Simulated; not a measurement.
# FeF2, PBE0: a self-consistent calculation at fixed positions

Program: an electronic-structure code (development build), plane waves with its own PAW datasets. The cell is a known structure type with other elements put in, at an estimated volume. It was generated, and needn't be a real material.

## Input

Lengths are in Å, energies in eV and positions fractional. Keys for the starting density, mixing and convergence are left out.

```yaml
crystal:
  lattice:
    - [0.0, 2.477143, 2.477143]
    - [2.477143, 0.0, 2.477143]
    - [2.477143, 2.477143, 0.0]
  atoms:
    - { symbol: Fe, position: [0.0, 0.0, 0.0], spin: 4.0 }
    - { symbol: F, position: [0.25, 0.25, 0.25], spin: 0.0 }
    - { symbol: F, position: [0.75, 0.75, 0.75], spin: 0.0 }
kpoints:
  mp_grid: { grid: [6, 6, 6], shift: [0, 0, 0] }
magnetization:
  spin_polarized: true
scf:
  occupations: { method: fermi_dirac }
hamiltonian:
  pseudopotentials: { kind: paw }
  xc: pbe0
basis:
  ecutwfc: 420
```

## Result

- Free energy: -6097.3540 eV per cell, -2032.4513 eV per atom (its zero depends on the PAW datasets)
- Energy extrapolated to zero smearing: -6097.3540 eV per cell
- Valence electrons: 30
- k-points at the start of the run: 16
- Spin: collinear
- Total spin moment of the cell: about 4.0 μB

Electrons near each atom are the smooth valence density's integral over a sphere (radii in Å: Fe 1.40, F 0.96). The spheres may overlap, only waves up to 11 Å⁻¹ are summed, and the values aren't ionic charges. The spin moments are the program's own, from other spheres that don't overlap.

| Atom | Electrons | Spin moment, μB |
|---|---|---|
| Fe 1 | 15.25 | 3.57 |
| F 2 | 6.81 | 0.09 |
| F 3 | 6.81 | 0.09 |

Long-wave Fourier components of the smooth valence density, as the integral over the cell of the density times exp(-iG·r), in electrons:

| h k l | d, Å | Re | Im |
|---|---|---|---|
| 0 0 1 | 2.860 | 11.0 | 0.00 |
| 0 1 0 | 2.860 | 11.0 | 0.00 |
| 1 0 0 | 2.860 | 11.0 | 0.00 |
| 1 1 1 | 2.860 | 11.0 | 0.00 |
| 0 1 1 | 2.477 | 0.23 | 0.00 |
| 1 0 1 | 2.477 | 0.44 | 0.00 |
| 1 1 0 | 2.477 | 0.23 | 0.00 |
| 0 1 -1 | 1.752 | 14.3 | 0.00 |
| 1 0 -1 | 1.752 | 14.1 | 0.00 |
| 1 1 2 | 1.752 | 14.3 | 0.00 |
| 1 2 1 | 1.752 | 14.1 | 0.00 |
| 1 -1 0 | 1.752 | 14.3 | 0.00 |
| 2 1 1 | 1.752 | 14.3 | 0.00 |
| 0 1 2 | 1.494 | 5.97 | 0.00 |

This state isn't known to be the ground state. A hybrid can settle in a wrong state on a partly filled d or f shell, so these values are doubtful.
